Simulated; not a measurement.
# LaAuO3, PBE with spin-orbit coupling: a self-consistent calculation at fixed positions

Program: an electronic-structure code (development build), plane waves with its own PAW datasets. The cell is a known structure type with other elements put in, at an estimated volume. It was generated, and needn't be a real material.

## Input

Lengths are in Å, energies in eV and positions fractional. Keys for the starting density, mixing and convergence are left out.

```yaml
crystal:
  lattice:
    - [3.999113, 0.0, 0.0]
    - [0.0, 3.999113, 0.0]
    - [0.0, 0.0, 3.999113]
  atoms:
    - { symbol: La, position: [0.0, 0.0, 0.0] }
    - { symbol: Au, position: [0.5, 0.5, 0.5] }
    - { symbol: O, position: [0.5, 0.5, 0.0] }
    - { symbol: O, position: [0.0, 0.5, 0.5] }
    - { symbol: O, position: [0.5, 0.0, 0.5] }
kpoints:
  mp_grid: { grid: [5, 5, 5], shift: [0.5, 0.5, 0.5] }
magnetization:
  noncollinear: true
  spin_orbit: true
scf:
  occupations: { method: fermi_dirac }
hamiltonian:
  pseudopotentials: { kind: paw_fr }
  xc: pbe
basis:
  ecutwfc: 420
```

## Result

- Free energy: -21143.5996 eV per cell, -4228.7199 eV per atom (its zero depends on the PAW datasets)
- Energy extrapolated to zero smearing: -21143.5866 eV per cell
- Valence electrons: 48
- k-points at the start of the run: 10
- Spin: spinor wavefunctions, with every site's spin moment under 0.01 μB

Electrons near each atom are the smooth valence density's integral over a sphere (radii in Å: La 1.40, Au 1.40, O 0.95). The spheres may overlap, only waves up to 11 Å⁻¹ are summed, and the values aren't ionic charges.

| Atom | Electrons |
|---|---|
| La 1 | 8.05 |
| Au 2 | 18.74 |
| O 3 | 5.73 |
| O 4 | 5.73 |
| O 5 | 5.73 |

Long-wave Fourier components of the smooth valence density, as the integral over the cell of the density times exp(-iG·r), in electrons:

| h k l | d, Å | Re | Im |
|---|---|---|---|
| 0 0 1 | 3.999 | -13.4 | 0.00 |
| 0 1 0 | 3.999 | -13.4 | 0.00 |
| 1 0 0 | 3.999 | -13.4 | 0.00 |
| 0 1 1 | 2.828 | 10.3 | 0.00 |
| 0 1 -1 | 2.828 | 10.3 | 0.00 |
| 1 0 1 | 2.828 | 10.3 | 0.00 |
| 1 0 -1 | 2.828 | 10.3 | 0.00 |
| 1 1 0 | 2.828 | 10.3 | 0.00 |
| 1 -1 0 | 2.828 | 10.3 | 0.00 |
| 1 1 1 | 2.309 | 4.31 | 0.00 |
| 1 1 -1 | 2.309 | 4.31 | 0.00 |
| 1 -1 1 | 2.309 | 4.31 | 0.00 |
| 1 -1 -1 | 2.309 | 4.31 | 0.00 |
| 0 0 2 | 2.000 | 17.5 | 0.00 |

This state isn't known to be the ground state.
